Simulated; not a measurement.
# Br5C2H2, r2SCAN: a self-consistent calculation at fixed positions

Program: an electronic-structure code (development build), plane waves with its own PAW datasets. The cell is a crystal's, with a point defect. It was generated, and needn't be a real material.

## Input

Lengths are in Å, energies in eV and positions fractional. Keys for the starting density, mixing and convergence are left out.

```yaml
crystal:
  lattice:
    - [3.225237, 5.586464, 0.018512]
    - [-3.205203, 5.574897, 0.001466]
    - [0.019639, 0.013289, 7.411612]
  atoms:
    - { symbol: Br, position: [0.67995, 0.964208, 0.013451] }
    - { symbol: Br, position: [0.356915, 0.693991, 0.004175] }
    - { symbol: Br, position: [0.319969, 0.044073, 0.513893] }
    - { symbol: Br, position: [0.953626, 0.359051, 0.003143] }
    - { symbol: Br, position: [0.635518, 0.306005, 0.501995] }
    - { symbol: C, position: [0.665628, 0.66777, 0.073589] }
    - { symbol: C, position: [0.333579, 0.334813, 0.576228] }
    - { symbol: H, position: [0.657833, 0.659184, 0.219984] }
    - { symbol: H, position: [0.326894, 0.353601, 0.720008] }
kpoints:
  mp_grid: { grid: [3, 3, 3], shift: [0.0, 0.0, 0.0] }
magnetization:
  spin_polarized: false
scf:
  occupations: { method: tetrahedron }
  lower_state_search: "off"
hamiltonian:
  pseudopotentials: { kind: paw }
  xc: r2scan
total_charge: -1
basis:
  ecutwfc: 500
```

## Result

- Free energy: -14495.3773 eV per cell, -1610.5975 eV per atom (its zero depends on the PAW datasets)
- Valence electrons: 46
- k-points at the start of the run: 14
- Spin: not polarised

Electrons near each atom are the smooth valence density's integral over a sphere (radii in Å: Br 1.40, C 1.06, H 0.66). The spheres may overlap, only waves up to 11 Å⁻¹ are summed, and the values aren't ionic charges.

| Atom | Electrons |
|---|---|
| Br 1 | 6.14 |
| Br 2 | 6.16 |
| Br 3 | 6.21 |
| Br 4 | 6.15 |
| Br 5 | 6.24 |
| C 6 | 3.93 |
| C 7 | 3.92 |
| H 8 | 0.88 |
| H 9 | 0.91 |

Long-wave Fourier components of the smooth valence density, as its integral over the cell times exp(-iG·r), in electrons:

| h k l | d, Å | Re | Im |
|---|---|---|---|
| 0 0 1 | 7.412 | 5.66 | -0.05 |
| 1 1 0 | 5.581 | -2.82 | -4.36 |
| 1 0 0 | 5.580 | -10.6 | 1.11 |
| 0 1 0 | 5.563 | -1.04 | -4.56 |
| 1 0 1 | 4.472 | 8.84 | 7.56 |
| 1 1 1 | 4.466 | -4.73 | -5.43 |
| 0 1 -1 | 4.455 | -6.56 | 12.4 |
| 1 1 -1 | 4.450 | 1.73 | -5.19 |
| 1 0 -1 | 4.444 | 0.33 | 7.61 |
| 0 1 1 | 4.443 | 1.14 | 12.2 |
| 0 0 2 | 3.706 | 20.9 | -6.84 |
| 2 1 0 | 3.225 | -2.49 | -3.09 |
| 1 2 0 | 3.215 | -0.66 | 2.76 |
| 1 -1 0 | 3.215 | -1.01 | 2.14 |

This state isn't known to be the ground state.
